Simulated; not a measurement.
# Au2, PBE: a self-consistent calculation at fixed positions

Program: an electronic-structure code (development build), plane waves with its own PAW datasets. The cell is a crystal's, with a point defect. It was generated, and needn't be a real material.

## Input

Lengths are in Å, energies in eV and positions fractional. Keys for the starting density, mixing and convergence are left out.

```yaml
crystal:
  lattice:
    - [0.034645, 3.801286, -0.027134]
    - [3.719618, 0.034645, -0.041292]
    - [1.927534, 1.951086, -4.557061]
  atoms:
    - { symbol: Au, position: [0.269459, 0.367778, 0.341757] }
    - { symbol: Au, position: [0.676408, 0.706213, 0.709645] }
kpoints:
  mp_grid: { grid: [5, 5, 4], shift: [0.0, 0.0, 0.0] }
magnetization:
  spin_polarized: false
scf:
  occupations: { method: fermi_dirac, width: 0.0779 }
  lower_state_search: "off"
hamiltonian:
  pseudopotentials: { kind: paw }
  xc: pbe
basis:
  ecutwfc: 420
```

## Result

- Free energy: -26296.9171 eV per cell, -13148.4586 eV per atom (its zero depends on the PAW datasets)
- Energy extrapolated to zero smearing: -26296.9079 eV per cell
- Valence electrons: 38
- k-points at the start of the run: 51
- Spin: not polarised

Electrons near each atom are the smooth valence density's integral over a sphere (radii in Å: Au 1.40). The spheres may overlap, only waves up to 11 Å⁻¹ are summed, and the values aren't ionic charges.

| Atom | Electrons |
|---|---|
| Au 1 | 17.56 |
| Au 2 | 17.56 |

Long-wave Fourier components of the smooth valence density, as its integral over the cell times exp(-iG·r), in electrons:

| h k l | d, Å | Re | Im |
|---|---|---|---|
| 0 0 1 | 4.522 | -12.0 | 1.96 |
| 1 0 1 | 3.522 | -20.1 | -0.17 |
| 1 0 0 | 3.486 | -7.42 | -1.27 |
| 0 1 1 | 3.466 | -14.6 | 6.07 |
| 0 1 0 | 3.413 | -12.2 | 2.89 |
| 1 1 1 | 2.682 | 19.2 | -4.38 |
| 1 -1 0 | 2.634 | 18.5 | 7.89 |
| 1 0 2 | 2.378 | 16.3 | -2.51 |
| 0 1 2 | 2.367 | 15.1 | -9.35 |
| 1 0 -1 | 2.346 | 16.9 | 5.83 |
| 1 1 2 | 2.334 | -0.93 | 0.38 |
| 0 1 -1 | 2.317 | 17.6 | -1.25 |
| 1 -1 -1 | 2.282 | -8.62 | -5.45 |
| 1 1 0 | 2.281 | -12.1 | 0.75 |

This state isn't known to be the ground state.
